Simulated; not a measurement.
# F6TlRb3, a composed functional: a self-consistent calculation at fixed positions

Program: an electronic-structure code (development build), plane waves with its own PAW datasets. The cell is a known structure type with other elements put in, at an estimated volume. It was generated, and needn't be a real material.

## Input

Lengths are in Å, energies in eV and positions fractional. Keys for the starting density, mixing and convergence are left out.

```yaml
crystal:
  lattice:
    - [0.0, 6.779186, 0.0]
    - [6.779186, 0.0, 0.0]
    - [3.389593, 3.389593, -4.812323]
  atoms:
    - { symbol: F, position: [0.0, 0.29, 0.0] }
    - { symbol: F, position: [0.29, 0.0, 0.0] }
    - { symbol: F, position: [0.0, 0.71, 0.0] }
    - { symbol: F, position: [0.71, 0.0, 0.0] }
    - { symbol: Tl, position: [0.0, 0.0, 0.0] }
    - { symbol: F, position: [0.21, 0.21, 0.58] }
    - { symbol: F, position: [0.79, 0.79, 0.42] }
    - { symbol: Rb, position: [0.5, 0.5, 0.0] }
    - { symbol: Rb, position: [0.75, 0.25, 0.5] }
    - { symbol: Rb, position: [0.25, 0.75, 0.5] }
kpoints:
  mp_grid: { grid: [2, 2, 2], shift: [0, 0, 0] }
magnetization:
  spin_polarized: false
scf:
  occupations: { method: fermi_dirac }
hamiltonian:
  pseudopotentials: { kind: paw }
  xc: { exchange: pbesol, correlation: pbesol, exx: { coeff: 0.103 } }
basis:
  ecutwfc: 420
```

## Result

The hybrid ran on the mesh above. Its free energy and density were then corrected to a 3×3×4 mesh, by adding the change that a PBEsol run showed between the two meshes.

- Free energy: -25797.4632 eV per cell, -2579.7463 eV per atom (its zero depends on the PAW datasets)
- Valence electrons: 82
- k-points at the start of the run: 4
- Spin: not polarised

Electrons near each atom are the smooth valence density's integral over a sphere (radii in Å: F 0.96, Tl 1.40, Rb 1.40). The spheres may overlap, only waves up to 11 Å⁻¹ are summed, and the values aren't ionic charges.

| Atom | Electrons |
|---|---|
| F 1 | 6.76 |
| F 2 | 6.76 |
| F 3 | 6.76 |
| F 4 | 6.76 |
| Tl 5 | 12.20 |
| F 6 | 6.74 |
| F 7 | 6.74 |
| Rb 8 | 7.43 |
| Rb 9 | 7.45 |
| Rb 10 | 7.45 |

Long-wave Fourier components of the smooth valence density, as its integral over the cell times exp(-iG·r), in electrons:

| h k l | d, Å | Re | Im |
|---|---|---|---|
| 0 1 0 | 5.542 | 16.9 | 0.00 |
| 0 1 1 | 5.542 | 16.9 | 0.00 |
| 1 0 0 | 5.542 | 16.9 | 0.00 |
| 1 0 1 | 5.542 | 16.9 | 0.00 |
| 0 0 1 | 4.812 | 18.0 | 0.00 |
| 1 1 1 | 4.794 | 9.80 | 0.00 |
| 1 -1 0 | 4.794 | 9.80 | 0.00 |
| 1 1 0 | 3.396 | 5.88 | 0.00 |
| 1 1 2 | 3.396 | 5.88 | 0.00 |
| 1 -1 1 | 3.396 | 5.88 | 0.00 |
| 1 -1 -1 | 3.396 | 5.88 | 0.00 |
| 0 2 1 | 3.390 | 35.6 | 0.00 |
| 2 0 1 | 3.390 | 35.6 | 0.00 |
| 0 1 2 | 2.900 | 3.38 | 0.00 |

This state isn't known to be the ground state.
